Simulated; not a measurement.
# Ag2Gd2, PBE: a self-consistent calculation at fixed positions

Program: an electronic-structure code (development build), plane waves with its own PAW datasets. The cell matches entry 1509360 of the Crystallography Open Database, at 1.013 times its volume per atom.

## Input

Lengths are in Å, energies in eV and positions fractional. Keys for the starting density, mixing and convergence are left out.

```yaml
crystal:
  lattice:
    - [3.65551848, 3.65551848, 0.0]
    - [0.0, 3.65551848, 3.65551848]
    - [3.65551848, 0.0, 3.65551848]
  atoms:
    - { symbol: Ag, position: [0.0, 0.0, 0.0] }
    - { symbol: Ag, position: [0.5, 0.5, 0.5] }
    - { symbol: Gd, position: [0.25, 0.25, 0.25] }
    - { symbol: Gd, position: [0.75, 0.75, 0.75] }
kpoints:
  mp_grid: { grid: [4, 4, 4], shift: [0.0, 0.0, 0.0] }
magnetization:
  spin_polarized: true
scf:
  occupations: { method: fermi_dirac }
hamiltonian:
  pseudopotentials: { kind: paw }
  xc: pbe
basis:
  ecutwfc: 420
```

## Result

- Free energy: -33846.9005 eV per cell, -8461.7251 eV per atom (its zero depends on the PAW datasets)
- Energy extrapolated to zero smearing: -33846.8166 eV per cell
- Valence electrons: 74
- k-points at the start of the run: 36 (the crystal's symmetry wasn't imposed)
- Spin: collinear
- Total spin moment of the cell: about 14.3 μB

Electrons near each atom are the smooth valence density's integral over a sphere (radii in Å: Ag 1.40, Gd 1.40). The spheres may overlap, only waves up to 11 Å⁻¹ are summed, and the values aren't ionic charges. The spin moments are the program's own, from other spheres that don't overlap.

| Atom | Electrons | Spin moment, μB |
|---|---|---|
| Ag 1 | 18.12 | 0.01 |
| Ag 2 | 18.12 | 0.01 |
| Gd 3 | 15.70 | 7.00 |
| Gd 4 | 15.70 | 7.00 |

Long-wave Fourier components of the smooth valence density, as its integral over the cell times exp(-iG·r), in electrons:

| h k l | d, Å | Re | Im |
|---|---|---|---|
| 0 1 1 | 3.655 | 4.52 | 0.00 |
| 1 0 1 | 3.655 | 4.52 | 0.00 |
| 1 1 0 | 3.655 | 4.52 | 0.00 |
| 0 1 -1 | 2.585 | 40.3 | 0.00 |
| 1 0 -1 | 2.585 | 40.3 | 0.00 |
| 1 1 2 | 2.585 | 40.3 | 0.00 |
| 1 2 1 | 2.585 | 40.3 | 0.00 |
| 1 -1 0 | 2.585 | 40.3 | 0.00 |
| 2 1 1 | 2.585 | 40.3 | 0.00 |
| 0 0 2 | 2.111 | 3.45 | 0.00 |
| 0 2 0 | 2.111 | 3.45 | 0.00 |
| 2 0 0 | 2.111 | 3.45 | 0.00 |
| 2 2 2 | 2.111 | 3.45 | 0.00 |
| 0 2 2 | 1.828 | 25.7 | 0.00 |

This state isn't known to be the ground state.
